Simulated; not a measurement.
# ZrIr, PBE0: a self-consistent calculation at fixed positions

Program: an electronic-structure code (development build), plane waves with its own PAW datasets. The cell matches entry 1523583 of the Crystallography Open Database, at 1.023 times its volume per atom.

## Input

Lengths are in Å, energies in eV and positions fractional. Keys for the starting density, mixing and convergence are left out.

```yaml
crystal:
  lattice:
    - [3.3437103, 0.0, 0.0]
    - [0.0, 3.3437103, 0.0]
    - [0.0, 0.0, 3.3437103]
  atoms:
    - { symbol: Zr, position: [0.5, 0.5, 0.5], spin: 0.0 }
    - { symbol: Ir, position: [0.0, 0.0, 0.0], spin: 1.0 }
kpoints:
  mp_grid: { grid: [5, 5, 5], shift: [0, 0, 0] }
magnetization:
  spin_polarized: true
scf:
  occupations: { method: fermi_dirac }
hamiltonian:
  pseudopotentials: { kind: paw }
  xc: pbe0
basis:
  ecutwfc: 420
```

## Result

- Free energy: -16121.6485 eV per cell, -8060.8242 eV per atom (its zero depends on the PAW datasets)
- Energy extrapolated to zero smearing: -16121.6419 eV per cell
- Valence electrons: 29
- k-points at the start of the run: 10
- Spin: collinear
- Total spin moment of the cell: about -0.9 μB

Electrons near each atom are the smooth valence density's integral over a sphere (radii in Å: Zr 1.40, Ir 1.40). The spheres may overlap, only waves up to 11 Å⁻¹ are summed, and the values aren't ionic charges. The spin moments are the program's own, from other spheres that don't overlap.

| Atom | Electrons | Spin moment, μB |
|---|---|---|
| Zr 1 | 9.96 | -0.07 |
| Ir 2 | 15.97 | -0.81 |

Long-wave Fourier components of the smooth valence density, as its integral over the cell times exp(-iG·r), in electrons:

| h k l | d, Å | Re | Im |
|---|---|---|---|
| 0 0 1 | 3.344 | 4.43 | 0.00 |
| 0 1 0 | 3.344 | 4.43 | 0.00 |
| 1 0 0 | 3.344 | 4.43 | 0.00 |
| 0 1 1 | 2.364 | 11.6 | 0.00 |
| 0 1 -1 | 2.364 | 11.6 | 0.00 |
| 1 0 1 | 2.364 | 11.6 | 0.00 |
| 1 0 -1 | 2.364 | 11.6 | 0.00 |
| 1 1 0 | 2.364 | 11.6 | 0.00 |
| 1 -1 0 | 2.364 | 11.6 | 0.00 |
| 1 1 1 | 1.931 | 2.27 | 0.00 |
| 1 1 -1 | 1.931 | 2.27 | 0.00 |
| 1 -1 1 | 1.931 | 2.27 | 0.00 |
| 1 -1 -1 | 1.931 | 2.27 | 0.00 |
| 0 0 2 | 1.672 | 5.85 | 0.00 |

This state isn't known to be the ground state.
